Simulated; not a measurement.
# CrKAs2S7, LDA +U: a self-consistent calculation at fixed positions

Program: an electronic-structure code (development build), plane waves with its own PAW datasets. The cell is a known structure type with other elements put in, at an estimated volume. It was generated, and needn't be a real material.

## Input

Lengths are in Å, energies in eV and positions fractional. Keys for the starting density, mixing and convergence are left out.

```yaml
crystal:
  lattice:
    - [4.29928302, 4.83965952, 0.0]
    - [4.29928302, -4.83965952, 0.0]
    - [0.88407352, 0.0, -6.30570586]
  atoms:
    - { symbol: Cr, position: [0.5, 0.5, 0.0], spin: 3.0 }
    - { symbol: K, position: [0.0962, 0.9038, 0.5], spin: 0.0 }
    - { symbol: As, position: [0.0484, 0.3548, 0.9204], spin: 0.0 }
    - { symbol: As, position: [0.6452, 0.9516, 0.0796], spin: 0.0 }
    - { symbol: S, position: [0.8191, 0.4725, 0.769], spin: 0.0 }
    - { symbol: S, position: [0.5275, 0.1809, 0.231], spin: 0.0 }
    - { symbol: S, position: [0.5124, 0.8556, 0.8219], spin: 0.0 }
    - { symbol: S, position: [0.1444, 0.4876, 0.1781], spin: 0.0 }
    - { symbol: S, position: [0.3128, 0.3676, 0.7164], spin: 0.0 }
    - { symbol: S, position: [0.6324, 0.6872, 0.2836], spin: 0.0 }
    - { symbol: S, position: [0.9772, 0.0228, 0.0], spin: 0.0 }
kpoints:
  mp_grid: { grid: [3, 3, 3], shift: [0.5, 0.5, 0.0] }
magnetization:
  spin_polarized: true
scf:
  occupations: { method: methfessel_paxton, width: 0.1545 }
  lower_state_search: "off"
hamiltonian:
  pseudopotentials: { kind: paw }
  xc: lda
  hubbard:
    projectors: all-electron-ortho-atomic
    sites: [{ species: Cr, l: d, u_eff: 3.86 }]
basis:
  ecutwfc: 420
```

## Result

- Free energy: -20453.3523 eV per cell, -1859.3957 eV per atom (its zero depends on the PAW datasets)
- Energy extrapolated to zero smearing: -20453.3523 eV per cell
- Valence electrons: 95
- k-points at the start of the run: 10
- Spin: collinear
- Total spin moment of the cell: about 3.0 μB

Electrons near each atom are the smooth valence density's integral over a sphere (radii in Å: Cr 1.40, K 1.40, As 1.40, S 1.32). The spheres may overlap, only waves up to 11 Å⁻¹ are summed, and the values aren't ionic charges. The spin moments are the program's own, from other spheres that don't overlap.

| Atom | Electrons | Spin moment, μB |
|---|---|---|
| Cr 1 | 13.32 | 2.97 |
| K 2 | 7.78 | 0.00 |
| As 3 | 15.26 | 0.01 |
| As 4 | 15.26 | 0.01 |
| S 5 | 5.50 | -0.04 |
| S 6 | 5.50 | -0.04 |
| S 7 | 5.48 | -0.05 |
| S 8 | 5.48 | -0.05 |
| S 9 | 5.49 | -0.04 |
| S 10 | 5.49 | -0.04 |
| S 11 | 5.54 | 0.01 |

Eigenvalues of the Hubbard occupation matrices (spin up; spin down):

- Cr 1 3d: 0.54 0.54 0.98 0.99 0.99; 0.05 0.06 0.07 0.24 0.25

Long-wave Fourier components of the smooth valence density, as its integral over the cell times exp(-iG·r), in electrons:

| h k l | d, Å | Re | Im |
|---|---|---|---|
| 0 1 0 | 6.393 | -6.83 | -3.90 |
| 1 0 0 | 6.393 | -6.83 | 3.90 |
| 0 0 1 | 6.306 | 36.8 | 0.00 |
| 1 -1 0 | 4.840 | 7.92 | 21.2 |
| 0 1 1 | 4.744 | -2.33 | -19.3 |
| 1 0 1 | 4.744 | -2.33 | 19.3 |
| 0 1 -1 | 4.272 | -15.7 | 1.14 |
| 1 0 -1 | 4.272 | -15.7 | -1.14 |
| 1 1 0 | 4.258 | -8.98 | 0.00 |
| 1 -1 1 | 3.839 | 1.45 | 26.7 |
| 1 -1 -1 | 3.839 | 1.45 | 26.7 |
| 1 1 1 | 3.780 | 1.60 | 0.00 |
| 1 1 -1 | 3.321 | -19.2 | 0.00 |
| 0 2 0 | 3.197 | 20.8 | 22.8 |

This state isn't known to be the ground state.
